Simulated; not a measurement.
# Sn3Rh3Ho3, r2SCAN: a self-consistent calculation at fixed positions

Program: an electronic-structure code (development build), plane waves with its own PAW datasets. The cell is strained, with displaced atoms. It was generated, and needn't be a real material.

## Input

Lengths are in Å, energies in eV and positions fractional. Keys for the starting density, mixing and convergence are left out.

```yaml
crystal:
  lattice:
    - [3.843627, 6.632483, 0.053393]
    - [-3.77207, 6.591169, 0.119789]
    - [-0.033185, 0.049973, 3.804155]
  atoms:
    - { symbol: Sn, position: [0.728695, 0.283117, 0.545863] }
    - { symbol: Sn, position: [0.226014, 0.996024, 0.545006] }
    - { symbol: Sn, position: [0.032345, 0.69812, 0.558457] }
    - { symbol: Rh, position: [0.981177, 0.019924, 0.996185] }
    - { symbol: Ho, position: [0.422461, 0.604541, 0.010721] }
    - { symbol: Ho, position: [0.614417, 0.959444, 0.94758] }
    - { symbol: Ho, position: [0.947504, 0.407975, 0.988616] }
    - { symbol: Rh, position: [0.3265, 0.311853, 0.485569] }
    - { symbol: Rh, position: [0.634084, 0.708446, 0.501812] }
kpoints:
  mp_grid: { grid: [3, 3, 5], shift: [0.0, 0.5, 0.0] }
magnetization:
  spin_polarized: false
scf:
  occupations: { method: gaussian, width: 0.1379 }
  lower_state_search: standard
hamiltonian:
  pseudopotentials: { kind: paw }
  xc: r2scan
basis:
  ecutwfc: 500
```

## Result

- Free energy: -71350.9822 eV per cell, -7927.8869 eV per atom (its zero depends on the PAW datasets)
- Energy extrapolated to zero smearing: -71350.7208 eV per cell
- Valence electrons: 156
- k-points at the start of the run: 23
- Spin: not polarised

Electrons near each atom are the smooth valence density's integral over a sphere (radii in Å: Sn 1.40, Rh 1.40, Ho 1.40). The spheres may overlap, only waves up to 11 Å⁻¹ are summed, and the values aren't ionic charges.

| Atom | Electrons |
|---|---|
| Sn 1 | 12.47 |
| Sn 2 | 12.46 |
| Sn 3 | 12.33 |
| Rh 4 | 16.48 |
| Ho 5 | 18.99 |
| Ho 6 | 19.04 |
| Ho 7 | 19.01 |
| Rh 8 | 16.15 |
| Rh 9 | 16.49 |

Long-wave Fourier components of the smooth valence density, as its integral over the cell times exp(-iG·r), in electrons:

| h k l | d, Å | Re | Im |
|---|---|---|---|
| 1 0 0 | 6.630 | -2.83 | 6.83 |
| 1 1 0 | 6.610 | 0.03 | -11.6 |
| 0 1 0 | 6.566 | -1.19 | 4.52 |
| 2 1 0 | 3.833 | 14.7 | -11.6 |
| 1 -1 0 | 3.807 | 6.07 | 17.2 |
| 0 0 1 | 3.803 | 5.28 | 13.5 |
| 1 2 0 | 3.796 | 2.73 | 5.24 |
| 1 1 1 | 3.334 | 8.73 | -8.44 |
| 0 1 1 | 3.332 | 3.00 | 8.63 |
| 2 0 0 | 3.315 | 15.8 | -1.29 |
| 2 2 0 | 3.305 | 15.6 | -9.90 |
| 1 0 -1 | 3.302 | 11.5 | 9.34 |
| 1 0 1 | 3.296 | 2.77 | 13.6 |
| 0 2 0 | 3.283 | 8.56 | 4.45 |

This state isn't known to be the ground state.
